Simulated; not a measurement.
# ReO6Ba2Ca, r2SCAN: a self-consistent calculation at fixed positions

Program: an electronic-structure code (development build), plane waves with its own PAW datasets. The cell matches entry 1529017 of the Crystallography Open Database, at 1.012 times its volume per atom.

## Input

Lengths are in Å, energies in eV and positions fractional. Keys for the starting density, mixing and convergence are left out.

```yaml
crystal:
  lattice:
    - [0.0, 4.201676, 4.201676]
    - [4.201676, 0.0, 4.201676]
    - [4.201676, 4.201676, 0.0]
  atoms:
    - { symbol: Re, position: [0.0, 0.0, 0.0] }
    - { symbol: O, position: [0.767, 0.233, 0.233] }
    - { symbol: O, position: [0.233, 0.767, 0.233] }
    - { symbol: O, position: [0.233, 0.767, 0.767] }
    - { symbol: O, position: [0.767, 0.233, 0.767] }
    - { symbol: O, position: [0.233, 0.233, 0.767] }
    - { symbol: O, position: [0.767, 0.767, 0.233] }
    - { symbol: Ba, position: [0.25, 0.25, 0.25] }
    - { symbol: Ba, position: [0.75, 0.75, 0.75] }
    - { symbol: Ca, position: [0.5, 0.5, 0.5] }
kpoints:
  mp_grid: { grid: [4, 4, 4], shift: [0.0, 0.0, 0.0] }
magnetization:
  spin_polarized: false
scf:
  occupations: { method: fermi_dirac }
  lower_state_search: "off"
hamiltonian:
  pseudopotentials: { kind: paw }
  xc: r2scan
basis:
  ecutwfc: 500
```

## Result

- Free energy: -28054.9277 eV per cell, -2805.4928 eV per atom (its zero depends on the PAW datasets)
- Energy extrapolated to zero smearing: -28054.8521 eV per cell
- Valence electrons: 81
- k-points at the start of the run: 8
- Spin: not polarised

Electrons near each atom are the smooth valence density's integral over a sphere (radii in Å: Re 1.40, O 0.95, Ba 1.40, Ca 1.40). The spheres may overlap, only waves up to 11 Å⁻¹ are summed, and the values aren't ionic charges.

| Atom | Electrons |
|---|---|
| Re 1 | 14.31 |
| O 2 | 5.72 |
| O 3 | 5.72 |
| O 4 | 5.72 |
| O 5 | 5.72 |
| O 6 | 5.72 |
| O 7 | 5.72 |
| Ba 8 | 7.34 |
| Ba 9 | 7.34 |
| Ca 10 | 8.86 |

Long-wave Fourier components of the smooth valence density, as the integral over the cell of the density times exp(-iG·r), in electrons:

| h k l | d, Å | Re | Im |
|---|---|---|---|
| 0 1 0 | 4.852 | 7.16 | 0.00 |
| 1 0 0 | 4.852 | 7.16 | 0.00 |
| 1 1 1 | 4.852 | 7.16 | 0.00 |
| 0 0 1 | 4.852 | 7.16 | 0.00 |
| 0 1 1 | 4.202 | 17.5 | 0.00 |
| 1 0 1 | 4.202 | 17.5 | 0.00 |
| 1 1 0 | 4.202 | 17.5 | 0.00 |
| 1 -1 0 | 2.971 | 11.6 | 0.00 |
| 0 1 -1 | 2.971 | 11.6 | 0.00 |
| 1 0 -1 | 2.971 | 11.6 | 0.00 |
| 1 2 1 | 2.971 | 11.6 | 0.00 |
| 2 1 1 | 2.971 | 11.6 | 0.00 |
| 1 1 2 | 2.971 | 11.6 | 0.00 |
| 0 2 1 | 2.534 | 0.88 | 0.00 |

This state isn't known to be the ground state.
